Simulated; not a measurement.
# CdSm, r2SCAN: a self-consistent calculation at fixed positions

Program: an electronic-structure code (development build), plane waves with its own PAW datasets. The cell is a known structure type with other elements put in, then strained and with its atoms displaced. It was generated, and needn't be a real material.

## Input

Lengths are in Å, energies in eV and positions fractional. Keys for the starting density, mixing and convergence are left out.

```yaml
crystal:
  lattice:
    - [3.86352, 0.000432, 0.019459]
    - [0.000432, 3.773048, -0.003068]
    - [0.019459, -0.003068, 3.805287]
  atoms:
    - { symbol: Cd, position: [0.942935, 0.976264, 0.965829] }
    - { symbol: Sm, position: [0.501985, 0.479836, 0.561295] }
kpoints:
  mp_grid: { grid: [5, 5, 5], shift: [0.5, 0.5, 0.0] }
magnetization:
  spin_polarized: true
scf:
  occupations: { method: fermi_dirac }
hamiltonian:
  pseudopotentials: { kind: paw }
  xc: r2scan
basis:
  ecutwfc: 500
```

## Result

- Free energy: -16526.8728 eV per cell, -8263.4364 eV per atom (its zero depends on the PAW datasets)
- Energy extrapolated to zero smearing: -16526.8186 eV per cell
- Valence electrons: 36
- k-points at the start of the run: 63
- Spin: collinear
- Total spin moment of the cell: about 6.0 μB

Electrons near each atom are the smooth valence density's integral over a sphere (radii in Å: Cd 1.40, Sm 1.40). The spheres may overlap, only waves up to 11 Å⁻¹ are summed, and the values aren't ionic charges. The spin moments are the program's own, from other spheres that don't overlap.

| Atom | Electrons | Spin moment, μB |
|---|---|---|
| Cd 1 | 18.86 | 0.03 |
| Sm 2 | 13.75 | 5.65 |

Long-wave Fourier components of the smooth valence density, as its integral over the cell times exp(-iG·r), in electrons:

| h k l | d, Å | Re | Im |
|---|---|---|---|
| 1 0 0 | 3.863 | 3.89 | 5.62 |
| 0 0 1 | 3.805 | 5.33 | 7.29 |
| 0 1 0 | 3.773 | 4.81 | 0.96 |
| 1 0 1 | 2.725 | 17.8 | 3.75 |
| 1 1 0 | 2.700 | 18.6 | 6.94 |
| 1 -1 0 | 2.699 | 19.9 | 1.50 |
| 1 0 -1 | 2.697 | 19.6 | 4.63 |
| 0 1 -1 | 2.681 | 19.1 | 2.99 |
| 0 1 1 | 2.677 | 19.0 | 2.42 |
| 1 -1 1 | 2.210 | 3.99 | 7.33 |
| 1 1 1 | 2.208 | 1.73 | 8.44 |
| 1 1 -1 | 2.196 | 4.38 | 0.01 |
| 1 -1 -1 | 2.193 | 4.25 | -1.55 |
| 2 0 0 | 1.932 | 11.5 | 5.67 |

This state isn't known to be the ground state. An open f shell has many self-consistent states, and a run often ends in a higher one.
